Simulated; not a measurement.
# Sc4Te4, a composed functional: a self-consistent calculation at fixed positions

Program: an electronic-structure code (development build), plane waves with its own PAW datasets. The cell is a crystal's, with a point defect. It was generated, and needn't be a real material.

## Input

Lengths are in Å, energies in eV and positions fractional. Keys for the starting density, mixing and convergence are left out.

```yaml
crystal:
  lattice:
    - [5.947686, 3.301498, 0.068322]
    - [-2.13667, 3.568419, 0.091156]
    - [4.023523, 0.027752, 6.633937]
  atoms:
    - { symbol: Sc, position: [0.998125, 0.004284, 0.998628] }
    - { symbol: Te, position: [0.50469, 0.512353, 0.999246] }
    - { symbol: Sc, position: [0.254907, 0.732494, 0.497908] }
    - { symbol: Sc, position: [0.748588, 0.244777, 0.494034] }
    - { symbol: Sc, position: [0.048118, 0.625372, 0.247314] }
    - { symbol: Te, position: [0.541161, 0.119225, 0.25966] }
    - { symbol: Te, position: [0.463301, 0.873078, 0.7512] }
    - { symbol: Te, position: [0.961792, 0.382732, 0.747745] }
kpoints:
  mp_grid: { grid: [3, 5, 3], shift: [0.5, 0.0, 0.5] }
magnetization:
  spin_polarized: false
scf:
  occupations: { method: cold, width: 0.2554 }
  lower_state_search: "off"
hamiltonian:
  pseudopotentials: { kind: paw }
  xc:
    exchange: { pbe: { weight: 1.0, kappa: 0.924, mu: 0.2446 } }
    correlation: { pbe: { weight: 1.0, beta: 0.0823 } }
basis:
  ecutwfc: 420
```

## Result

- Free energy: -36562.8164 eV per cell, -4570.3521 eV per atom (its zero depends on the PAW datasets)
- Energy extrapolated to zero smearing: -36562.8147 eV per cell
- Valence electrons: 108
- k-points at the start of the run: 23
- Spin: not polarised

Electrons near each atom are the smooth valence density's integral over a sphere (radii in Å: Sc 1.40, Te 1.40). The spheres may overlap, only waves up to 11 Å⁻¹ are summed, and the values aren't ionic charges.

| Atom | Electrons |
|---|---|
| Sc 1 | 9.69 |
| Te 2 | 14.28 |
| Sc 3 | 9.72 |
| Sc 4 | 9.73 |
| Sc 5 | 9.69 |
| Te 6 | 14.32 |
| Te 7 | 14.30 |
| Te 8 | 14.34 |

Long-wave Fourier components of the smooth valence density, as its integral over the cell times exp(-iG·r), in electrons:

| h k l | d, Å | Re | Im |
|---|---|---|---|
| 0 0 1 | 6.639 | 3.65 | 4.16 |
| 1 0 1 | 6.103 | -2.49 | 4.52 |
| 1 0 0 | 6.000 | -9.10 | 1.37 |
| 0 1 0 | 4.016 | -1.82 | -1.31 |
| 0 1 -1 | 3.915 | -0.45 | 4.91 |
| 1 0 2 | 3.745 | -1.14 | -2.30 |
| 1 0 -1 | 3.674 | -3.43 | -3.35 |
| 1 -1 1 | 3.598 | 13.7 | -2.42 |
| 1 1 0 | 3.493 | 11.6 | -2.95 |
| 2 0 1 | 3.399 | 12.2 | 3.79 |
| 0 0 2 | 3.320 | -6.81 | 1.64 |
| 1 -1 0 | 3.201 | -28.5 | 4.26 |
| 1 1 1 | 3.155 | 34.1 | -4.89 |
| 1 -1 2 | 3.127 | 34.7 | -1.72 |

This state isn't known to be the ground state.
